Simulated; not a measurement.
# TiS, PBE +U: a self-consistent calculation at fixed positions

Program: an electronic-structure code (development build), plane waves with its own PAW datasets. The cell is a known structure type with other elements put in, at an estimated volume. It was generated, and needn't be a real material.

## Input

Lengths are in Å, energies in eV and positions fractional. Keys for the starting density, mixing and convergence are left out.

```yaml
crystal:
  lattice:
    - [0.0, 2.69567098, 2.69567098]
    - [2.69567098, 0.0, 2.69567098]
    - [2.69567098, 2.69567098, 0.0]
  atoms:
    - { symbol: Ti, position: [0.0, 0.0, 0.0], spin: 2.0 }
    - { symbol: S, position: [0.5, 0.5, 0.5] }
kpoints:
  mp_grid: { grid: [6, 6, 6], shift: [0.0, 0.0, 0.0] }
magnetization:
  spin_polarized: true
scf:
  occupations: { method: fermi_dirac }
hamiltonian:
  pseudopotentials: { kind: paw }
  xc: pbe
  hubbard:
    projectors: all-electron-ortho-atomic
    sites: [{ species: Ti, l: d, u_eff: 5.91 }]
basis:
  ecutwfc: 420
```

## Result

- Free energy: -3401.2377 eV per cell, -1700.6189 eV per atom (its zero depends on the PAW datasets)
- Energy extrapolated to zero smearing: -3401.2377 eV per cell
- Valence electrons: 18
- k-points at the start of the run: 112 (the crystal's symmetry wasn't imposed)
- Spin: collinear
- Total spin moment of the cell: about 2.0 μB

Electrons near each atom are the smooth valence density's integral over a sphere (radii in Å: Ti 1.40, S 1.32). The spheres may overlap, only waves up to 11 Å⁻¹ are summed, and the values aren't ionic charges. The spin moments are the program's own, from other spheres that don't overlap.

| Atom | Electrons | Spin moment, μB |
|---|---|---|
| Ti 1 | 10.57 | 1.64 |
| S 2 | 5.50 | -0.01 |

Eigenvalues of the Hubbard occupation matrices (spin up; spin down):

- Ti 1 3d: 0.04 0.12 0.12 0.99 0.99; 0.02 0.02 0.03 0.10 0.10

Long-wave Fourier components of the smooth valence density, as the integral over the cell of the density times exp(-iG·r), in electrons:

| h k l | d, Å | Re | Im |
|---|---|---|---|
| 0 0 1 | 3.113 | 4.60 | 0.00 |
| 0 1 0 | 3.113 | 4.66 | 0.00 |
| 1 0 0 | 3.113 | 4.60 | 0.00 |
| 1 1 1 | 3.113 | 4.60 | 0.00 |
| 0 1 1 | 2.696 | 8.87 | 0.00 |
| 1 0 1 | 2.696 | 8.87 | 0.00 |
| 1 1 0 | 2.696 | 8.87 | 0.00 |
| 0 1 -1 | 1.906 | 5.35 | 0.00 |
| 1 0 -1 | 1.906 | 5.15 | 0.00 |
| 1 1 2 | 1.906 | 5.15 | 0.00 |
| 1 2 1 | 1.906 | 5.35 | 0.00 |
| 1 -1 0 | 1.906 | 5.35 | 0.00 |
| 2 1 1 | 1.906 | 5.15 | 0.00 |
| 0 1 2 | 1.626 | 3.36 | 0.00 |

This state isn't known to be the ground state.
